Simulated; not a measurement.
# Cs4Sn2As4, r2SCAN: a self-consistent calculation at fixed positions

Program: an electronic-structure code (development build), plane waves with its own PAW datasets. The cell is a known structure type with other elements put in, at an estimated volume. It was generated, and needn't be a real material.

## Input

Lengths are in Å, energies in eV and positions fractional. Keys for the starting density, mixing and convergence are left out.

```yaml
crystal:
  lattice:
    - [0.0, 0.0, 6.986858]
    - [7.032149, -3.751083, 3.493429]
    - [7.032149, 3.751083, -3.493429]
  atoms:
    - { symbol: Cs, position: [0.3417, 0.0125, 0.6959] }
    - { symbol: Cs, position: [0.6583, 0.9875, 0.3041] }
    - { symbol: Cs, position: [0.1583, 0.6959, 0.0125] }
    - { symbol: Cs, position: [0.8417, 0.3041, 0.9875] }
    - { symbol: Sn, position: [0.25, 0.5, 0.5] }
    - { symbol: Sn, position: [0.75, 0.5, 0.5] }
    - { symbol: As, position: [0.3189, 0.7838, 0.4216] }
    - { symbol: As, position: [0.6811, 0.2162, 0.5784] }
    - { symbol: As, position: [0.1811, 0.4216, 0.7838] }
    - { symbol: As, position: [0.8189, 0.5784, 0.2162] }
kpoints:
  mp_grid: { grid: [4, 3, 3], shift: [0.5, 0.0, 0.0] }
magnetization:
  spin_polarized: false
scf:
  occupations: { method: gaussian, width: 0.1264 }
  lower_state_search: "off"
hamiltonian:
  pseudopotentials: { kind: paw }
  xc: r2scan
basis:
  ecutwfc: 500
```

## Result

- Free energy: -54284.8564 eV per cell, -5428.4856 eV per atom (its zero depends on the PAW datasets)
- Energy extrapolated to zero smearing: -54284.8564 eV per cell
- Valence electrons: 124
- k-points at the start of the run: 12
- Spin: not polarised

Electrons near each atom are the smooth valence density's integral over a sphere (radii in Å: Cs 1.40, Sn 1.40, As 1.40). The spheres may overlap, only waves up to 11 Å⁻¹ are summed, and the values aren't ionic charges.

| Atom | Electrons |
|---|---|
| Cs 1 | 6.71 |
| Cs 2 | 6.71 |
| Cs 3 | 6.71 |
| Cs 4 | 6.71 |
| Sn 5 | 12.31 |
| Sn 6 | 12.31 |
| As 7 | 14.09 |
| As 8 | 14.09 |
| As 9 | 14.09 |
| As 10 | 14.09 |

Long-wave Fourier components of the smooth valence density, as its integral over the cell times exp(-iG·r), in electrons:

| h k l | d, Å | Re | Im |
|---|---|---|---|
| 0 1 1 | 7.032 | 32.9 | 0.00 |
| 0 0 1 | 6.619 | -33.8 | 0.00 |
| 0 1 0 | 6.619 | -33.8 | 0.00 |
| 1 0 -2 | 4.135 | -26.5 | 0.00 |
| 1 1 1 | 4.135 | -26.5 | 0.00 |
| 1 2 0 | 4.135 | 26.5 | 0.00 |
| 1 -1 -1 | 4.135 | 26.5 | 0.00 |
| 0 1 2 | 3.976 | -21.7 | 0.00 |
| 0 2 1 | 3.976 | -21.7 | 0.00 |
| 0 1 -1 | 3.751 | -17.7 | 0.00 |
| 0 2 2 | 3.516 | -32.9 | 0.00 |
| 2 1 -1 | 3.493 | 42.3 | 0.00 |
| 0 0 2 | 3.310 | 11.1 | 0.00 |
| 0 2 0 | 3.310 | 11.1 | 0.00 |

This state isn't known to be the ground state.
